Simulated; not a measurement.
# Cd2Br2O2H2, PBE: a self-consistent calculation at fixed positions

Program: an electronic-structure code (development build), plane waves with its own PAW datasets. The cell is a known structure type with other elements put in, at an estimated volume. It was generated, and needn't be a real material.

## Input

Lengths are in Å, energies in eV and positions fractional. Keys for the starting density, mixing and convergence are left out.

```yaml
crystal:
  lattice:
    - [1.88418, 3.263493, 0.0]
    - [-1.88418, 3.263493, 0.0]
    - [0.0, 0.0, 10.57406]
  atoms:
    - { symbol: Cd, position: [0.3333, 0.3334, 0.0] }
    - { symbol: Cd, position: [0.6666, 0.6667, 0.5] }
    - { symbol: Br, position: [0.3333, 0.3334, 0.337] }
    - { symbol: Br, position: [0.6666, 0.6667, 0.837] }
    - { symbol: O, position: [0.0, 0.0, 0.1] }
    - { symbol: O, position: [0.0, 0.0, 0.6] }
    - { symbol: H, position: [0.0, 0.0, 0.0] }
    - { symbol: H, position: [0.0, 0.0, 0.5] }
kpoints:
  mp_grid: { grid: [6, 6, 2], shift: [0.0, 0.0, 0.0] }
magnetization:
  spin_polarized: false
scf:
  occupations: { method: methfessel_paxton, width: 0.1781 }
  lower_state_search: "off"
hamiltonian:
  pseudopotentials: { kind: paw }
  xc: pbe
basis:
  ecutwfc: 420
```

## Result

- Free energy: -23242.1037 eV per cell, -2905.2630 eV per atom (its zero depends on the PAW datasets)
- Energy extrapolated to zero smearing: -23242.1037 eV per cell
- Valence electrons: 68
- k-points at the start of the run: 26
- Spin: not polarised

Electrons near each atom are the smooth valence density's integral over a sphere (radii in Å: Cd 1.40, Br 1.40, O 0.95, H 0.66). The spheres may overlap, only waves up to 11 Å⁻¹ are summed, and the values aren't ionic charges.

| Atom | Electrons |
|---|---|
| Cd 1 | 18.64 |
| Cd 2 | 18.64 |
| Br 3 | 6.09 |
| Br 4 | 6.09 |
| O 5 | 5.65 |
| O 6 | 5.65 |
| H 7 | 0.91 |
| H 8 | 0.91 |

Long-wave Fourier components of the smooth valence density, as the integral over the cell of the density times exp(-iG·r), in electrons:

| h k l | d, Å | Re | Im |
|---|---|---|---|
| 0 0 2 | 5.287 | 34.5 | -1.16 |
| 0 1 0 | 3.264 | -6.89 | 0.01 |
| 1 0 0 | 3.264 | -6.89 | -0.01 |
| 1 1 0 | 3.264 | -6.88 | 0.00 |
| 0 1 1 | 3.118 | -4.47 | -21.1 |
| 0 1 -1 | 3.118 | 4.45 | -21.1 |
| 1 0 1 | 3.118 | -4.45 | -21.1 |
| 1 0 -1 | 3.118 | 4.47 | -21.1 |
| 1 1 1 | 3.118 | 4.46 | 21.1 |
| 1 1 -1 | 3.118 | -4.46 | 21.1 |
| 0 1 2 | 2.777 | -8.02 | -10.3 |
| 0 1 -2 | 2.777 | -8.02 | 10.3 |
| 1 0 2 | 2.777 | -8.02 | -10.3 |
| 1 0 -2 | 2.777 | -8.02 | 10.3 |

This state isn't known to be the ground state.
